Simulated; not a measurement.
# Br4, a composed functional: a self-consistent calculation at fixed positions

Program: an electronic-structure code (development build), plane waves with its own PAW datasets. The cell is a known structure type with other elements put in, at an estimated volume. It was generated, and needn't be a real material.

## Input

Lengths are in Å, energies in eV and positions fractional. Keys for the starting density, mixing and convergence are left out.

```yaml
crystal:
  lattice:
    - [3.354049, 2.399558, 0.0]
    - [3.354049, -2.399558, 0.0]
    - [0.0, 0.0, -8.75572]
  atoms:
    - { symbol: Br, position: [0.13, 0.87, 0.9] }
    - { symbol: Br, position: [0.37, 0.63, 0.4] }
    - { symbol: Br, position: [0.87, 0.13, 0.1] }
    - { symbol: Br, position: [0.63, 0.37, 0.6] }
kpoints:
  mp_grid: { grid: [3, 3, 1], shift: [0, 0, 0] }
magnetization:
  spin_polarized: false
scf:
  occupations: { method: cold, width: 0.0394 }
hamiltonian:
  pseudopotentials: { kind: paw }
  xc: { exchange: pbe, correlation: pbe, exx: { coeff: 0.399 } }
basis:
  ecutwfc: 420
```

## Result

The hybrid ran on the mesh above. Its free energy and density were then corrected to a 5×5×2 mesh, by adding the change that a PBE run showed between the two meshes.

- Free energy: -11143.3522 eV per cell, -2785.8380 eV per atom (its zero depends on the PAW datasets)
- Valence electrons: 28
- k-points at the start of the run: 4
- Spin: not polarised

Electrons near each atom are the smooth valence density's integral over a sphere (radii in Å: Br 1.40). The spheres may overlap, only waves up to 11 Å⁻¹ are summed, and the values aren't ionic charges.

| Atom | Electrons |
|---|---|
| Br 1 | 6.18 |
| Br 2 | 6.18 |
| Br 3 | 6.18 |
| Br 4 | 6.18 |

Long-wave Fourier components of the smooth valence density, as its integral over the cell times exp(-iG·r), in electrons:

| h k l | d, Å | Re | Im |
|---|---|---|---|
| 0 0 2 | 4.378 | 5.70 | 0.00 |
| 0 1 1 | 3.565 | 7.96 | 0.00 |
| 0 1 -1 | 3.565 | 7.96 | 0.00 |
| 1 0 1 | 3.565 | 7.96 | 0.00 |
| 1 0 -1 | 3.565 | 7.96 | 0.00 |
| 1 1 0 | 3.354 | 13.0 | 0.00 |
| 0 1 2 | 2.913 | -7.36 | 0.00 |
| 0 1 -2 | 2.913 | 7.36 | 0.00 |
| 1 0 2 | 2.913 | 7.36 | 0.00 |
| 1 0 -2 | 2.913 | -7.36 | 0.00 |
| 1 1 2 | 2.663 | 2.78 | 0.00 |
| 1 1 -2 | 2.663 | 2.78 | 0.00 |
| 1 -1 0 | 2.400 | -0.23 | 0.00 |
| 0 1 3 | 2.337 | -1.76 | 0.00 |

This state isn't known to be the ground state.
